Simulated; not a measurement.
# CsIF3, a composed functional: a self-consistent calculation at fixed positions

Program: an electronic-structure code (development build), plane waves with its own PAW datasets. The cell is a known structure type with other elements put in, then strained and with its atoms displaced. It was generated, and needn't be a real material.

## Input

Lengths are in Å, energies in eV and positions fractional. Keys for the starting density, mixing and convergence are left out.

```yaml
crystal:
  lattice:
    - [4.806807, -0.188058, 0.071654]
    - [-0.188058, 4.754303, 0.002693]
    - [0.071654, 0.002693, 4.721239]
  atoms:
    - { symbol: Cs, position: [0.997343, 0.01673, 0.977828] }
    - { symbol: I, position: [0.499016, 0.511617, 0.498593] }
    - { symbol: F, position: [0.984019, 0.008462, 0.494755] }
    - { symbol: F, position: [0.496469, 0.020626, 0.044915] }
    - { symbol: F, position: [0.950222, 0.534978, 0.992725] }
kpoints:
  mp_grid: { grid: [4, 4, 4], shift: [0.5, 0.5, 0.0] }
magnetization:
  spin_polarized: false
scf:
  occupations: { method: fermi_dirac }
  lower_state_search: "off"
hamiltonian:
  pseudopotentials: { kind: paw }
  xc:
    exchange: { pbe: { weight: 1.0, kappa: 0.538, mu: 0.2796 } }
    correlation: lyp
basis:
  ecutwfc: 420
```

## Result

- Free energy: -15690.6590 eV per cell, -3138.1318 eV per atom (its zero depends on the PAW datasets)
- Energy extrapolated to zero smearing: -15690.4788 eV per cell
- Valence electrons: 47
- k-points at the start of the run: 32
- Spin: not polarised

Electrons near each atom are the smooth valence density's integral over a sphere (radii in Å: Cs 1.40, I 1.40, F 0.96). The spheres may overlap, only waves up to 11 Å⁻¹ are summed, and the values aren't ionic charges.

| Atom | Electrons |
|---|---|
| Cs 1 | 6.72 |
| I 2 | 14.76 |
| F 3 | 6.60 |
| F 4 | 6.58 |
| F 5 | 6.59 |

Long-wave Fourier components of the smooth valence density, as its integral over the cell times exp(-iG·r), in electrons:

| h k l | d, Å | Re | Im |
|---|---|---|---|
| 1 0 0 | 4.794 | -1.73 | 2.48 |
| 0 1 0 | 4.743 | -1.28 | 0.60 |
| 0 0 1 | 4.720 | -1.68 | -1.06 |
| 1 -1 0 | 3.513 | 9.98 | -1.60 |
| 1 0 1 | 3.415 | 8.78 | 3.49 |
| 0 1 1 | 3.350 | 8.37 | -1.79 |
| 0 1 -1 | 3.341 | 8.75 | 1.11 |
| 1 0 -1 | 3.314 | 8.66 | -1.06 |
| 1 1 0 | 3.247 | 8.41 | -0.68 |
| 1 -1 1 | 2.845 | -21.9 | -3.33 |
| 1 -1 -1 | 2.791 | -21.5 | -5.99 |
| 1 1 1 | 2.703 | -21.8 | 1.46 |
| 1 1 -1 | 2.647 | -21.9 | -1.02 |
| 2 0 0 | 2.397 | 22.8 | 4.02 |

This state isn't known to be the ground state.
